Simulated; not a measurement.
# SmRh3B2Y5Tl5, PBE: a self-consistent calculation at fixed positions

Program: an electronic-structure code (development build), plane waves with its own PAW datasets. The cell is a stack of two films. It was generated, and needn't be a real material.

## Input

Lengths are in Å, energies in eV and positions fractional. Keys for the starting density, mixing and convergence are left out.

```yaml
crystal:
  lattice:
    - [4.605682, -0.044731, -0.039985]
    - [0.033412, -3.303169, -0.039737]
    - [-0.199069, 0.264853, 23.112384]
  atoms:
    - { symbol: Sm, position: [8.0e-05, 0.861395, 0.03676] }
    - { symbol: Rh, position: [0.505573, 0.364192, 0.038435] }
    - { symbol: Rh, position: [0.22365, 0.393962, 0.148713] }
    - { symbol: Rh, position: [0.749635, 0.452426, 0.141997] }
    - { symbol: B, position: [0.024453, 0.886646, 0.185628] }
    - { symbol: B, position: [0.473835, 0.920645, 0.114261] }
    - { symbol: "Y", position: [0.727906, 0.304358, 0.352582] }
    - { symbol: "Y", position: [0.732925, 0.358124, 0.501273] }
    - { symbol: "Y", position: [0.759166, 0.310899, 0.641787] }
    - { symbol: "Y", position: [0.760243, 0.305045, 0.794793] }
    - { symbol: "Y", position: [0.751059, 0.343873, 0.934537] }
    - { symbol: Tl, position: [0.257332, 0.823677, 0.286855] }
    - { symbol: Tl, position: [0.236083, 0.854939, 0.426249] }
    - { symbol: Tl, position: [0.295407, 0.815848, 0.575222] }
    - { symbol: Tl, position: [0.236169, 0.814392, 0.728395] }
    - { symbol: Tl, position: [0.237654, 0.846533, 0.874901] }
kpoints:
  mp_grid: { grid: [4, 5, 1], shift: [0.5, 0.5, 0.5] }
magnetization:
  spin_polarized: false
scf:
  occupations: { method: fermi_dirac }
  lower_state_search: "off"
hamiltonian:
  pseudopotentials: { kind: paw }
  xc: pbe
basis:
  ecutwfc: 420
```

## Result

- Free energy: -104224.7305 eV per cell, -6514.0457 eV per atom (its zero depends on the PAW datasets)
- Energy extrapolated to zero smearing: -104224.2103 eV per cell
- Valence electrons: 193
- k-points at the start of the run: 10
- Spin: not polarised

Electrons near each atom are the smooth valence density's integral over a sphere (radii in Å: Sm 1.40, Rh 1.40, B 1.15, Y 1.40, Tl 1.40). The spheres may overlap, only waves up to 11 Å⁻¹ are summed, and the values aren't ionic charges.

| Atom | Electrons |
|---|---|
| Sm 1 | 13.97 |
| Rh 2 | 16.44 |
| Rh 3 | 17.08 |
| Rh 4 | 16.92 |
| B 5 | 2.82 |
| B 6 | 2.99 |
| Y 7 | 8.91 |
| Y 8 | 8.93 |
| Y 9 | 8.91 |
| Y 10 | 8.92 |
| Y 11 | 9.12 |
| Tl 12 | 11.37 |
| Tl 13 | 11.43 |
| Tl 14 | 11.46 |
| Tl 15 | 11.41 |
| Tl 16 | 11.45 |

Long-wave Fourier components of the smooth valence density, as its integral over the cell times exp(-iG·r), in electrons:

| h k l | d, Å | Re | Im |
|---|---|---|---|
| 0 0 1 | 23.105 | 26.0 | -15.0 |
| 0 0 2 | 11.553 | 13.5 | -23.9 |
| 0 0 3 | 7.702 | -6.21 | -22.8 |
| 0 0 4 | 5.776 | -16.8 | -9.88 |
| 0 0 5 | 4.621 | -3.59 | 10.2 |
| 1 0 0 | 4.604 | -1.40 | -9.90 |
| 1 0 -1 | 4.530 | 6.19 | 6.40 |
| 1 0 1 | 4.501 | -1.68 | 6.63 |
| 1 0 -2 | 4.302 | -8.71 | 9.07 |
| 1 0 2 | 4.253 | -3.99 | 12.2 |
| 1 0 -3 | 3.982 | -7.88 | 4.51 |
| 1 0 3 | 3.923 | -0.87 | 3.54 |
| 0 0 6 | 3.851 | 8.84 | 0.81 |
| 1 0 -4 | 3.631 | -1.42 | -11.2 |

This state isn't known to be the ground state.
